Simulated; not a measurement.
# Fe2Ti4O10, PBE +U: a self-consistent calculation at fixed positions

Program: an electronic-structure code (development build), plane waves with its own PAW datasets. The cell matches entry 2002318 of the Crystallography Open Database, at 1.030 times its volume per atom.

## Input

Lengths are in Å, energies in eV and positions fractional. Keys for the starting density, mixing and convergence are left out.

```yaml
crystal:
  lattice:
    - [1.89683158, 4.95519473, 0.0]
    - [1.89683158, -4.95519473, 0.0]
    - [0.0, 0.0, -10.19420718]
  atoms:
    - { symbol: Fe, position: [0.1928, 0.8072, 0.75], spin: 4.0 }
    - { symbol: Fe, position: [0.8072, 0.1928, 0.25], spin: -4.0 }
    - { symbol: Ti, position: [0.1342, 0.8658, 0.4345], spin: 1.0 }
    - { symbol: Ti, position: [0.8658, 0.1342, 0.9345], spin: -1.0 }
    - { symbol: Ti, position: [0.8658, 0.1342, 0.5655], spin: 1.0 }
    - { symbol: Ti, position: [0.1342, 0.8658, 0.0655], spin: -1.0 }
    - { symbol: O, position: [0.7838, 0.2162, 0.75] }
    - { symbol: O, position: [0.2162, 0.7838, 0.25] }
    - { symbol: O, position: [0.0456, 0.9544, 0.8864] }
    - { symbol: O, position: [0.9544, 0.0456, 0.3864] }
    - { symbol: O, position: [0.9544, 0.0456, 0.1136] }
    - { symbol: O, position: [0.0456, 0.9544, 0.6136] }
    - { symbol: O, position: [0.3148, 0.6852, 0.9388] }
    - { symbol: O, position: [0.6852, 0.3148, 0.4388] }
    - { symbol: O, position: [0.6852, 0.3148, 0.0612] }
    - { symbol: O, position: [0.3148, 0.6852, 0.5612] }
kpoints:
  mp_grid: { grid: [5, 5, 2], shift: [0.0, 0.0, 0.0] }
magnetization:
  spin_polarized: true
scf:
  occupations: { method: fermi_dirac }
hamiltonian:
  pseudopotentials: { kind: paw }
  xc: pbe
  hubbard:
    projectors: all-electron-ortho-atomic
    sites:
      - { species: Fe, l: d, u_eff: 2.99 }
      - { species: Ti, l: d, u_eff: 6.54 }
basis:
  ecutwfc: 420
```

## Result

- Free energy: -24626.3856 eV per cell, -1539.1491 eV per atom (its zero depends on the PAW datasets)
- Energy extrapolated to zero smearing: -24626.3855 eV per cell
- Valence electrons: 140
- k-points at the start of the run: 18
- Spin: collinear
- Total spin moment of the cell: about 0.0 μB

Electrons near each atom are the smooth valence density's integral over a sphere (radii in Å: Fe 1.40, Ti 1.40, O 0.95). The spheres may overlap, only waves up to 11 Å⁻¹ are summed, and the values aren't ionic charges. The spin moments are the program's own, from other spheres that don't overlap.

| Atom | Electrons | Spin moment, μB |
|---|---|---|
| Fe 1 | 15.51 | 3.33 |
| Fe 2 | 15.51 | -3.33 |
| Ti 3 | 11.61 | -0.02 |
| Ti 4 | 11.61 | 0.02 |
| Ti 5 | 11.61 | 0.02 |
| Ti 6 | 11.61 | -0.02 |
| O 7 | 5.76 | 0.06 |
| O 8 | 5.76 | -0.06 |
| O 9 | 5.78 | 0.02 |
| O 10 | 5.78 | -0.02 |
| O 11 | 5.78 | -0.02 |
| O 12 | 5.78 | 0.02 |
| O 13 | 5.79 | 0.03 |
| O 14 | 5.79 | -0.03 |
| O 15 | 5.79 | -0.03 |
| O 16 | 5.79 | 0.03 |

Long-wave Fourier components of the smooth valence density, as its integral over the cell times exp(-iG·r), in electrons:

| h k l | d, Å | Re | Im |
|---|---|---|---|
| 0 0 2 | 5.097 | 6.14 | 0.00 |
| 1 -1 0 | 4.955 | -31.6 | 0.00 |
| 1 -1 1 | 4.457 | 0.72 | 0.00 |
| 1 -1 -1 | 4.457 | -0.72 | 0.00 |
| 1 -1 2 | 3.553 | 17.7 | 0.00 |
| 1 -1 -2 | 3.553 | 17.7 | 0.00 |
| 0 1 0 | 3.543 | 42.8 | 0.00 |
| 1 0 0 | 3.543 | 42.8 | 0.00 |
| 0 1 1 | 3.347 | -14.0 | 0.00 |
| 0 1 -1 | 3.347 | 14.0 | 0.00 |
| 1 0 1 | 3.347 | 14.0 | 0.00 |
| 1 0 -1 | 3.347 | -14.0 | 0.00 |
| 0 1 2 | 2.909 | 0.15 | 0.00 |
| 0 1 -2 | 2.909 | 0.15 | 0.00 |

This state isn't known to be the ground state.
